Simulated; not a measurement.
# Se4Cu2Al2, r2SCAN with spin-orbit coupling: a self-consistent calculation at fixed positions

Program: an electronic-structure code (development build), plane waves with its own PAW datasets. The cell matches entry 1542202 of the Crystallography Open Database, at 1.010 times its volume per atom.

## Input

Lengths are in Å, energies in eV and positions fractional. Keys for the starting density, mixing and convergence are left out.

```yaml
crystal:
  lattice:
    - [0.0, 5.635657, 0.0]
    - [5.635657, 0.0, 0.0]
    - [2.817828, 2.817828, -5.479139]
  atoms:
    - { symbol: Se, position: [0.375, 0.385, 0.75] }
    - { symbol: Se, position: [0.615, 0.125, 0.25] }
    - { symbol: Se, position: [0.875, 0.865, 0.75] }
    - { symbol: Se, position: [0.135, 0.625, 0.25] }
    - { symbol: Cu, position: [0.0, 0.0, 0.0], spin: 1, spin_axis: [0.41591, 0.41591, -0.80872] }
    - { symbol: Cu, position: [0.75, 0.25, 0.5], spin: 1, spin_axis: [0.41591, 0.41591, -0.80872] }
    - { symbol: Al, position: [0.5, 0.5, 0.0] }
    - { symbol: Al, position: [0.25, 0.75, 0.5] }
kpoints:
  mp_grid: { grid: [4, 4, 4], shift: [0.0, 0.0, 0.5] }
magnetization:
  noncollinear: true
  spin_orbit: true
scf:
  occupations: { method: methfessel_paxton, width: 0.0954 }
hamiltonian:
  pseudopotentials: { kind: paw_fr }
  xc: r2scan
basis:
  ecutwfc: 500
```

## Result

- Free energy: -36244.9678 eV per cell, -4530.6210 eV per atom (its zero depends on the PAW datasets)
- Energy extrapolated to zero smearing: -36244.9678 eV per cell
- Valence electrons: 108
- k-points at the start of the run: 32
- Spin: spinor wavefunctions, with every site's spin moment under 0.01 μB

Electrons near each atom are the smooth valence density's integral over a sphere (radii in Å: Se 1.40, Cu 1.40, Al 1.40). The spheres may overlap, only waves up to 11 Å⁻¹ are summed, and the values aren't ionic charges.

| Atom | Electrons |
|---|---|
| Se 1 | 15.26 |
| Se 2 | 15.26 |
| Se 3 | 15.26 |
| Se 4 | 15.26 |
| Cu 5 | 18.53 |
| Cu 6 | 18.53 |
| Al 7 | 2.26 |
| Al 8 | 2.26 |

Long-wave Fourier components of the smooth valence density, as its integral over the cell times exp(-iG·r), in electrons:

| h k l | d, Å | Re | Im |
|---|---|---|---|
| 0 1 0 | 5.012 | 14.3 | -14.3 |
| 1 0 0 | 5.012 | 14.3 | 14.3 |
| 0 1 1 | 5.012 | 14.3 | 14.3 |
| 1 0 1 | 5.012 | 14.3 | -14.3 |
| 1 1 0 | 3.223 | 31.3 | 45.6 |
| 1 -1 1 | 3.223 | 31.3 | 45.6 |
| 1 -1 -1 | 3.223 | 31.3 | -45.6 |
| 1 1 2 | 3.223 | 31.3 | -45.6 |
| 0 1 -1 | 3.065 | 15.3 | 15.3 |
| 1 0 -1 | 3.065 | 15.3 | -15.3 |
| 0 1 2 | 3.065 | 15.3 | -15.3 |
| 1 0 2 | 3.065 | 15.3 | 15.3 |
| 0 2 1 | 2.818 | -12.6 | 0.00 |
| 2 0 1 | 2.818 | -12.6 | 0.00 |

This state isn't known to be the ground state.
